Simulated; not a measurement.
# Mo4Sn8, a composed functional: a self-consistent calculation at fixed positions

Program: an electronic-structure code (development build), plane waves with its own PAW datasets. The cell is a known structure type with other elements put in, at an estimated volume. It was generated, and needn't be a real material.

## Input

Lengths are in Å, energies in eV and positions fractional. Keys for the starting density, mixing and convergence are left out.

```yaml
crystal:
  lattice:
    - [0.0, 4.19809441, 0.0]
    - [4.19809441, 0.0, 0.0]
    - [2.0990472, 2.0990472, -15.39152332]
  atoms:
    - { symbol: Mo, position: [0.4516, 0.2016, 0.5968] }
    - { symbol: Mo, position: [0.2016, 0.4516, 0.0968] }
    - { symbol: Mo, position: [0.5484, 0.7984, 0.4032] }
    - { symbol: Mo, position: [0.7984, 0.5484, 0.9032] }
    - { symbol: Sn, position: [0.2832, 0.0332, 0.9336] }
    - { symbol: Sn, position: [0.0332, 0.2832, 0.4336] }
    - { symbol: Sn, position: [0.7168, 0.9668, 0.0664] }
    - { symbol: Sn, position: [0.9668, 0.7168, 0.5664] }
    - { symbol: Sn, position: [0.625, 0.375, 0.25] }
    - { symbol: Sn, position: [0.375, 0.625, 0.75] }
    - { symbol: Sn, position: [0.875, 0.125, 0.75] }
    - { symbol: Sn, position: [0.125, 0.875, 0.25] }
kpoints:
  mp_grid: { grid: [4, 4, 2], shift: [0.0, 0.0, 0.5] }
magnetization:
  spin_polarized: false
scf:
  occupations: { method: fermi_dirac, width: 0.0242 }
  lower_state_search: "off"
hamiltonian:
  pseudopotentials: { kind: paw }
  xc: { exchange: { slater: 0.52, b88: 0.48 }, correlation: pbe }
basis:
  ecutwfc: 420
```

## Result

- Free energy: -66947.2721 eV per cell, -5578.9393 eV per atom (its zero depends on the PAW datasets)
- Energy extrapolated to zero smearing: -66947.2560 eV per cell
- Valence electrons: 168
- k-points at the start of the run: 10
- Spin: not polarised

Electrons near each atom are the smooth valence density's integral over a sphere (radii in Å: Mo 1.40, Sn 1.40). The spheres may overlap, only waves up to 11 Å⁻¹ are summed, and the values aren't ionic charges.

| Atom | Electrons |
|---|---|
| Mo 1 | 12.30 |
| Mo 2 | 12.30 |
| Mo 3 | 12.30 |
| Mo 4 | 12.30 |
| Sn 5 | 12.27 |
| Sn 6 | 12.27 |
| Sn 7 | 12.27 |
| Sn 8 | 12.27 |
| Sn 9 | 12.27 |
| Sn 10 | 12.27 |
| Sn 11 | 12.26 |
| Sn 12 | 12.26 |

Long-wave Fourier components of the smooth valence density, as its integral over the cell times exp(-iG·r), in electrons:

| h k l | d, Å | Re | Im |
|---|---|---|---|
| 0 0 2 | 7.696 | 0.94 | 0.00 |
| 0 1 0 | 4.160 | 2.60 | 0.00 |
| 0 1 1 | 4.160 | 2.60 | 0.00 |
| 1 0 0 | 4.160 | 2.60 | 0.00 |
| 1 0 1 | 4.160 | -2.60 | 0.00 |
| 0 1 2 | 3.885 | 0.50 | 0.00 |
| 0 1 -1 | 3.885 | 0.49 | 0.00 |
| 1 0 2 | 3.885 | 0.50 | 0.00 |
| 1 0 -1 | 3.885 | -0.49 | 0.00 |
| 0 0 4 | 3.848 | 6.18 | 0.00 |
| 0 1 3 | 3.469 | 10.1 | 0.00 |
| 1 0 3 | 3.469 | -10.1 | 0.00 |
| 0 1 -2 | 3.469 | 10.1 | 0.00 |
| 1 0 -2 | 3.469 | 10.1 | 0.00 |

This state isn't known to be the ground state.
